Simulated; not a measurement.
# O4Cd2K2Sr4, r2SCAN: a self-consistent calculation at fixed positions

Program: an electronic-structure code (development build), plane waves with its own PAW datasets. The cell is a known structure type with other elements put in, then strained and with its atoms displaced. It was generated, and needn't be a real material.

## Input

Lengths are in Å, energies in eV and positions fractional. Keys for the starting density, mixing and convergence are left out.

```yaml
crystal:
  lattice:
    - [10.735539, -0.016287, -0.100861]
    - [-0.00869, 5.683082, 0.006964]
    - [-0.039337, 0.005091, 4.148482]
  atoms:
    - { symbol: O, position: [0.13488, 0.756502, 0.975822] }
    - { symbol: O, position: [0.85356, 0.258136, 0.965681] }
    - { symbol: O, position: [0.647339, 0.766573, 0.531791] }
    - { symbol: O, position: [0.341832, 0.219241, 0.472852] }
    - { symbol: Cd, position: [0.000289, 0.011283, 0.003099] }
    - { symbol: Cd, position: [0.493897, 0.487869, 0.492664] }
    - { symbol: K, position: [0.00685, 0.478057, 0.432457] }
    - { symbol: K, position: [0.526051, 0.034632, 0.989184] }
    - { symbol: Sr, position: [0.274298, 0.444161, 0.973892] }
    - { symbol: Sr, position: [0.727038, 0.605853, 0.033359] }
    - { symbol: Sr, position: [0.760589, 0.102085, 0.504661] }
    - { symbol: Sr, position: [0.231004, 0.88587, 0.491322] }
kpoints:
  mp_grid: { grid: [2, 3, 4], shift: [0.5, 0.0, 0.0] }
magnetization:
  spin_polarized: false
scf:
  occupations: { method: cold, width: 0.014 }
  lower_state_search: "off"
hamiltonian:
  pseudopotentials: { kind: paw }
  xc: r2scan
basis:
  ecutwfc: 500
```

## Result

- Free energy: -36120.8127 eV per cell, -3010.0677 eV per atom (its zero depends on the PAW datasets)
- Energy extrapolated to zero smearing: -36120.8126 eV per cell
- Valence electrons: 122
- k-points at the start of the run: 12
- Spin: not polarised

Electrons near each atom are the smooth valence density's integral over a sphere (radii in Å: O 0.95, Cd 1.40, K 1.40, Sr 1.40). The spheres may overlap, only waves up to 11 Å⁻¹ are summed, and the values aren't ionic charges.

| Atom | Electrons |
|---|---|
| O 1 | 5.72 |
| O 2 | 5.68 |
| O 3 | 5.69 |
| O 4 | 5.66 |
| Cd 5 | 18.94 |
| Cd 6 | 18.86 |
| K 7 | 7.90 |
| K 8 | 7.90 |
| Sr 9 | 8.19 |
| Sr 10 | 8.19 |
| Sr 11 | 8.27 |
| Sr 12 | 8.26 |

Long-wave Fourier components of the smooth valence density, as its integral over the cell times exp(-iG·r), in electrons:

| h k l | d, Å | Re | Im |
|---|---|---|---|
| 1 0 0 | 10.734 | -0.24 | 0.34 |
| 0 1 0 | 5.683 | 0.23 | -2.54 |
| 2 0 0 | 5.367 | 14.0 | -2.73 |
| 1 -1 0 | 5.029 | 20.7 | 2.02 |
| 1 1 0 | 5.016 | 24.5 | 3.18 |
| 0 0 1 | 4.148 | 0.10 | -1.62 |
| 2 -1 0 | 3.908 | -22.6 | 1.37 |
| 2 1 0 | 3.896 | 22.2 | -8.32 |
| 1 0 -1 | 3.894 | 29.4 | 3.58 |
| 1 0 1 | 3.845 | 28.5 | 0.63 |
| 3 0 0 | 3.578 | 3.32 | -0.08 |
| 0 1 1 | 3.354 | 19.5 | 3.48 |
| 0 1 -1 | 3.347 | 20.6 | -2.13 |
| 2 0 -1 | 3.312 | 1.34 | 0.99 |

This state isn't known to be the ground state.
